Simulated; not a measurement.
# La2Si4Co4, a composed functional: a self-consistent calculation at fixed positions

Program: an electronic-structure code (development build), plane waves with its own PAW datasets. The cell is disordered. It was generated, and needn't be a real material.

## Input

Lengths are in Å, energies in eV and positions fractional. Keys for the starting density, mixing and convergence are left out.

```yaml
crystal:
  lattice:
    - [5.563255, -1.095869, 0.606553]
    - [-0.071826, 5.444216, 0.493117]
    - [-0.635576, -0.517113, 5.412486]
  atoms:
    - { symbol: La, position: [0.613517, 0.484437, 0.679409] }
    - { symbol: La, position: [0.898558, 0.948321, 0.321997] }
    - { symbol: Si, position: [0.398473, 0.403959, 0.190404] }
    - { symbol: Si, position: [0.288015, 0.691869, 0.95702] }
    - { symbol: Si, position: [0.006045, 0.25523, 0.731007] }
    - { symbol: Si, position: [0.987174, 0.859933, 0.830088] }
    - { symbol: Co, position: [0.949219, 0.43576, 0.109466] }
    - { symbol: Co, position: [0.173804, 0.631138, 0.554014] }
    - { symbol: Co, position: [0.417836, 0.022918, 0.436008] }
    - { symbol: Co, position: [0.535112, 0.073187, 0.013871] }
kpoints:
  mp_grid: { grid: [3, 4, 4], shift: [0.0, 0.5, 0.5] }
magnetization:
  spin_polarized: false
scf:
  occupations: { method: fermi_dirac, width: 0.0143 }
  lower_state_search: "off"
hamiltonian:
  pseudopotentials: { kind: paw }
  xc: { exchange: { b88: 0.52, rpbe: 0.48 }, correlation: pbe }
basis:
  ecutwfc: 420
```

## Result

- Free energy: -35617.8132 eV per cell, -3561.7813 eV per atom (its zero depends on the PAW datasets)
- Energy extrapolated to zero smearing: -35617.8087 eV per cell
- Valence electrons: 106
- k-points at the start of the run: 24
- Spin: not polarised

Electrons near each atom are the smooth valence density's integral over a sphere (radii in Å: La 1.40, Si 1.40, Co 1.39). The spheres may overlap, only waves up to 11 Å⁻¹ are summed, and the values aren't ionic charges.

| Atom | Electrons |
|---|---|
| La 1 | 8.51 |
| La 2 | 8.44 |
| Si 3 | 3.54 |
| Si 4 | 3.98 |
| Si 5 | 3.65 |
| Si 6 | 3.88 |
| Co 7 | 16.73 |
| Co 8 | 16.99 |
| Co 9 | 16.56 |
| Co 10 | 16.73 |

Long-wave Fourier components of the smooth valence density, as its integral over the cell times exp(-iG·r), in electrons:

| h k l | d, Å | Re | Im |
|---|---|---|---|
| 1 0 0 | 5.593 | -3.64 | -7.43 |
| 0 0 1 | 5.474 | -3.56 | -8.60 |
| 0 1 0 | 5.362 | 2.47 | -1.69 |
| 1 -1 0 | 4.313 | -41.7 | -8.09 |
| 1 0 1 | 3.931 | 4.85 | 15.8 |
| 1 0 -1 | 3.893 | -2.22 | 23.1 |
| 0 1 -1 | 3.833 | 5.22 | -7.23 |
| 0 1 1 | 3.828 | -8.82 | -26.1 |
| 1 1 0 | 3.542 | -18.6 | 10.1 |
| 1 -1 1 | 3.402 | -5.05 | 10.5 |
| 1 -1 -1 | 3.374 | -4.84 | -4.62 |
| 1 1 1 | 2.981 | -15.4 | 9.28 |
| 1 1 -1 | 2.967 | -7.04 | -19.2 |
| 2 0 0 | 2.797 | 23.0 | 3.83 |

This state isn't known to be the ground state.
